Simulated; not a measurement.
# IAuEuSi2, PBE: a self-consistent calculation at fixed positions

Program: an electronic-structure code (development build), plane waves with its own PAW datasets. The cell is a crystal's, with a point defect. It was generated, and needn't be a real material.

## Input

Lengths are in Å, energies in eV and positions fractional. Keys for the starting density, mixing and convergence are left out.

```yaml
crystal:
  lattice:
    - [-0.061975, 4.702196, -0.020678]
    - [4.68987, -0.061975, -0.01421]
    - [2.330453, 2.344129, -5.473941]
  atoms:
    - { symbol: I, position: [0.756884, 0.18226, 0.486298] }
    - { symbol: Au, position: [0.167874, 0.722338, 0.500943] }
    - { symbol: Eu, position: [0.932905, 0.983595, 0.030643] }
    - { symbol: Si, position: [0.377785, 0.436162, 0.242624] }
    - { symbol: Si, position: [0.570476, 0.581708, 0.828157] }
kpoints:
  mp_grid: { grid: [4, 4, 4], shift: [0.5, 0.0, 0.5] }
magnetization:
  spin_polarized: false
scf:
  occupations: { method: fermi_dirac }
  lower_state_search: "off"
hamiltonian:
  pseudopotentials: { kind: paw }
  xc: pbe
basis:
  ecutwfc: 420
```

## Result

- Free energy: -30693.0628 eV per cell, -6138.6126 eV per atom (its zero depends on the PAW datasets)
- Energy extrapolated to zero smearing: -30692.6115 eV per cell
- Valence electrons: 61
- k-points at the start of the run: 32
- Spin: not polarised

Electrons near each atom are the smooth valence density's integral over a sphere (radii in Å: I 1.40, Au 1.40, Eu 1.40, Si 1.40). The spheres may overlap, only waves up to 11 Å⁻¹ are summed, and the values aren't ionic charges.

| Atom | Electrons |
|---|---|
| I 1 | 15.15 |
| Au 2 | 17.87 |
| Eu 3 | 14.68 |
| Si 4 | 3.40 |
| Si 5 | 3.24 |

Long-wave Fourier components of the smooth valence density, as its integral over the cell times exp(-iG·r), in electrons:

| h k l | d, Å | Re | Im |
|---|---|---|---|
| 0 0 1 | 5.456 | -15.3 | -4.09 |
| 1 0 1 | 4.331 | 2.00 | 3.20 |
| 0 1 1 | 4.318 | 5.76 | -3.88 |
| 1 0 0 | 4.303 | 15.6 | 4.38 |
| 0 1 0 | 4.298 | 11.1 | 4.51 |
| 1 -1 0 | 3.364 | -9.21 | 4.62 |
| 1 1 1 | 3.277 | -7.12 | -9.80 |
| 1 0 2 | 2.889 | 14.2 | -0.06 |
| 0 1 2 | 2.883 | 13.3 | 0.08 |
| 1 -1 1 | 2.866 | 29.6 | 1.21 |
| 0 1 -1 | 2.865 | 7.89 | 1.00 |
| 1 0 -1 | 2.865 | 1.19 | 5.69 |
| 1 -1 -1 | 2.861 | 27.1 | 3.34 |
| 1 1 2 | 2.822 | 25.7 | 13.2 |

This state isn't known to be the ground state.
